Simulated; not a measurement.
# CeP2O6H2Be, a composed functional: a self-consistent calculation at fixed positions

Program: an electronic-structure code (development build), plane waves with its own PAW datasets. The cell is a crystal's, with a point defect. It was generated, and needn't be a real material.

## Input

Lengths are in Å, energies in eV and positions fractional. Keys for the starting density, mixing and convergence are left out.

```yaml
crystal:
  lattice:
    - [2.89131, 5.018848, 0.012679]
    - [-2.895146, 5.021062, 0.005772]
    - [0.006815, 0.010511, 5.714524]
  atoms:
    - { symbol: Ce, position: [0.998784, 0.017644, 0.462882] }
    - { symbol: P, position: [0.681156, 0.658613, 0.189268] }
    - { symbol: P, position: [0.333917, 0.325384, 0.803745] }
    - { symbol: O, position: [0.817722, 0.838862, 0.268537] }
    - { symbol: O, position: [0.38286, 0.804777, 0.267209] }
    - { symbol: O, position: [0.818909, 0.347849, 0.23724] }
    - { symbol: O, position: [0.631698, 0.199331, 0.696164] }
    - { symbol: O, position: [0.231902, 0.168744, 0.677799] }
    - { symbol: O, position: [0.172236, 0.624537, 0.752503] }
    - { symbol: H, position: [0.672952, 0.677117, 0.931581] }
    - { symbol: H, position: [0.342404, 0.300619, 0.074991] }
    - { symbol: Be, position: [0.765662, 0.278237, 0.951361] }
kpoints:
  mp_grid: { grid: [4, 4, 3], shift: [0.5, 0.0, 0.0] }
magnetization:
  spin_polarized: false
scf:
  occupations: { method: fermi_dirac }
  lower_state_search: "off"
hamiltonian:
  pseudopotentials: { kind: paw }
  xc: { exchange: b88, correlation: none }
basis:
  ecutwfc: 420
```

## Result

- Free energy: -11488.7257 eV per cell, -957.3938 eV per atom (its zero depends on the PAW datasets)
- Energy extrapolated to zero smearing: -11488.5659 eV per cell
- Valence electrons: 62
- k-points at the start of the run: 24
- Spin: not polarised

Electrons near each atom are the smooth valence density's integral over a sphere (radii in Å: Ce 1.40, P 1.39, O 0.95, H 0.66, Be 1.31). The spheres may overlap, only waves up to 11 Å⁻¹ are summed, and the values aren't ionic charges.

| Atom | Electrons |
|---|---|
| Ce 1 | 9.59 |
| P 2 | 7.69 |
| P 3 | 8.44 |
| O 4 | 5.80 |
| O 5 | 5.87 |
| O 6 | 5.95 |
| O 7 | 5.86 |
| O 8 | 5.93 |
| O 9 | 5.85 |
| H 10 | 0.73 |
| H 11 | 0.68 |
| Be 12 | 2.11 |

Long-wave Fourier components of the smooth valence density, as its integral over the cell times exp(-iG·r), in electrons:

| h k l | d, Å | Re | Im |
|---|---|---|---|
| 0 0 1 | 5.715 | -8.30 | -2.27 |
| 1 1 0 | 5.020 | 6.32 | 0.45 |
| 0 1 0 | 5.015 | 6.25 | -2.80 |
| 1 0 0 | 5.012 | 4.50 | 1.16 |
| 1 1 1 | 3.778 | -20.1 | -2.90 |
| 1 0 1 | 3.775 | 8.10 | -0.40 |
| 0 1 -1 | 3.770 | -23.0 | 5.06 |
| 0 1 1 | 3.769 | 3.08 | -0.46 |
| 1 1 -1 | 3.765 | 8.54 | 2.64 |
| 1 0 -1 | 3.761 | -20.4 | 4.12 |
| 1 2 0 | 2.898 | 0.14 | -1.66 |
| 2 1 0 | 2.896 | 1.79 | 4.51 |
| 1 -1 0 | 2.893 | 0.08 | -0.19 |
| 0 0 2 | 2.857 | -20.2 | -2.74 |

This state isn't known to be the ground state.
